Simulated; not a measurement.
# C3NH7, PBE: a self-consistent calculation at fixed positions

Program: an electronic-structure code (development build), plane waves with its own PAW datasets. The system is an isolated atom, molecule or cluster in a periodic box.

## Input

Lengths are in Å, energies in eV and positions fractional. Keys for the starting density, mixing and convergence are left out.

```yaml
crystal:
  lattice:
    - [12.505601, 0.0, 0.0]
    - [0.0, 10.095247, 0.0]
    - [0.0, 0.0, 10.262171]
  atoms:
    - { symbol: C, position: [0.389130581, 0.46701616, 0.525116321] }
    - { symbol: C, position: [0.430302859, 0.565334811, 0.433742456] }
    - { symbol: "N", position: [0.535807324, 0.592180574, 0.415901458] }
    - { symbol: C, position: [0.611963194, 0.520515143, 0.503065561] }
    - { symbol: H, position: [0.306832475, 0.437399339, 0.50326177] }
    - { symbol: H, position: [0.445066263, 0.380092198, 0.527673904] }
    - { symbol: H, position: [0.389384249, 0.507570619, 0.626090366] }
    - { symbol: H, position: [0.380775461, 0.619907802, 0.373909634] }
    - { symbol: H, position: [0.620900163, 0.417937348, 0.478794756] }
    - { symbol: H, position: [0.693167525, 0.559980141, 0.48262096] }
    - { symbol: H, position: [0.603711089, 0.536405734, 0.603927871] }
kpoints:
  mp_grid: { grid: [1, 1, 1], shift: [0.0, 0.0, 0.0] }
magnetization:
  spin_polarized: false
scf:
  occupations: { method: fermi_dirac }
  lower_state_search: "off"
hamiltonian:
  pseudopotentials: { kind: paw }
  xc: pbe
basis:
  ecutwfc: 420
```

## Result

- Free energy: -1248.2587 eV per cell, -113.4781 eV per atom (its zero depends on the PAW datasets)
- Energy extrapolated to zero smearing: -1248.2587 eV per cell
- Valence electrons: 24
- k-points at the start of the run: 1
- Spin: not polarised

Electrons near each atom are the smooth valence density's integral over a sphere (radii in Å: C 1.06, N 1.02, H 0.66). The spheres may overlap, only waves up to 11 Å⁻¹ are summed, and the values aren't ionic charges.

| Atom | Electrons |
|---|---|
| C 1 | 4.67 |
| C 2 | 4.72 |
| N 3 | 5.19 |
| C 4 | 4.69 |
| H 5 | 0.87 |
| H 6 | 0.83 |
| H 7 | 0.84 |
| H 8 | 0.95 |
| H 9 | 0.90 |
| H 10 | 0.86 |
| H 11 | 0.92 |

Long-wave Fourier components of the smooth valence density, as its integral over the cell times exp(-iG·r), in electrons:

| h k l | d, Å | Re | Im |
|---|---|---|---|
| 1 0 0 | 12.506 | -18.8 | -0.78 |
| 0 0 1 | 10.262 | -21.1 | -2.90 |
| 0 1 0 | 10.095 | -20.9 | 3.76 |
| 1 0 1 | 7.933 | 16.6 | 3.31 |
| 1 0 -1 | 7.933 | 16.2 | -2.28 |
| 1 1 0 | 7.855 | 15.2 | -2.86 |
| 1 -1 0 | 7.855 | 17.3 | 4.09 |
| 0 1 1 | 7.197 | 20.9 | -0.79 |
| 0 1 -1 | 7.197 | 16.0 | -4.98 |
| 2 0 0 | 6.253 | 7.52 | 1.15 |
| 1 1 1 | 6.238 | -15.6 | -0.15 |
| 1 1 -1 | 6.238 | -10.8 | 4.77 |
| 1 -1 1 | 6.238 | -13.3 | -4.80 |
| 1 -1 -1 | 6.238 | -17.3 | -1.39 |

This state isn't known to be the ground state.
